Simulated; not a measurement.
# H2Ce, PBE +U: a self-consistent calculation at fixed positions

Program: an electronic-structure code (development build), plane waves with its own PAW datasets. The cell is a crystal's, with a point defect. It was generated, and needn't be a real material.

## Input

Lengths are in Å, energies in eV and positions fractional. Keys for the starting density, mixing and convergence are left out.

```yaml
crystal:
  lattice:
    - [0.028662, 2.829733, 2.980827]
    - [2.927027, -0.033418, 3.042907]
    - [2.822906, 2.787693, 0.070702]
  atoms:
    - { symbol: H, position: [0.961889, 0.933029, 0.044299] }
    - { symbol: Ce, position: [0.254289, 0.217528, 0.264571], spin: 1.0 }
    - { symbol: H, position: [0.777599, 0.74414, 0.751622] }
kpoints:
  mp_grid: { grid: [5, 5, 6], shift: [0.0, 0.5, 0.0] }
magnetization:
  spin_polarized: true
scf:
  occupations: { method: fermi_dirac, width: 0.0969 }
hamiltonian:
  pseudopotentials: { kind: paw }
  xc: pbe
  hubbard:
    sites: [{ species: Ce, l: f, u_eff: 5.07 }]
    projectors: all-electron-ortho-atomic
basis:
  ecutwfc: 420
```

## Result

- Free energy: -6607.5250 eV per cell, -2202.5083 eV per atom (its zero depends on the PAW datasets)
- Energy extrapolated to zero smearing: -6607.5137 eV per cell
- Valence electrons: 14
- k-points at the start of the run: 76
- Spin: collinear
- Total spin moment of the cell: about 1.9 μB

Electrons near each atom are the smooth valence density's integral over a sphere (radii in Å: H 0.66, Ce 1.40). The spheres may overlap, only waves up to 11 Å⁻¹ are summed, and the values aren't ionic charges. The spin moments are the program's own, from other spheres that don't overlap.

| Atom | Electrons | Spin moment, μB |
|---|---|---|
| H 1 | 0.64 | 0.01 |
| Ce 2 | 9.19 | 1.08 |
| H 3 | 0.57 | -0.01 |

Eigenvalues of the Hubbard occupation matrices (spin up; spin down):

- Ce 2 4f: 0.00 0.00 0.01 0.01 0.01 0.02 1.00; 0.00 0.00 0.00 0.00 0.01 0.01 0.01

Long-wave Fourier components of the smooth valence density, as its integral over the cell times exp(-iG·r), in electrons:

| h k l | d, Å | Re | Im |
|---|---|---|---|
| 0 1 0 | 3.408 | 1.82 | -4.28 |
| 1 1 1 | 3.353 | 0.16 | 4.89 |
| 1 0 0 | 3.315 | 0.75 | -4.33 |
| 0 0 1 | 3.248 | 0.29 | -4.57 |
| 1 1 0 | 2.974 | -4.52 | -0.23 |
| 0 1 1 | 2.858 | -4.11 | -0.38 |
| 1 0 1 | 2.825 | -3.98 | 0.58 |
| 1 2 1 | 2.109 | 2.69 | 0.88 |
| 2 1 1 | 2.052 | 2.62 | 0.27 |
| 0 1 -1 | 2.044 | 2.51 | 0.85 |
| 1 -1 0 | 2.036 | 2.59 | -0.57 |
| 1 0 -1 | 2.015 | 2.44 | 0.28 |
| 1 1 2 | 1.983 | 2.44 | -0.02 |
| 1 2 0 | 1.804 | -0.18 | 0.83 |

This state isn't known to be the ground state. An open f shell has many self-consistent states, and a run often ends in a higher one.
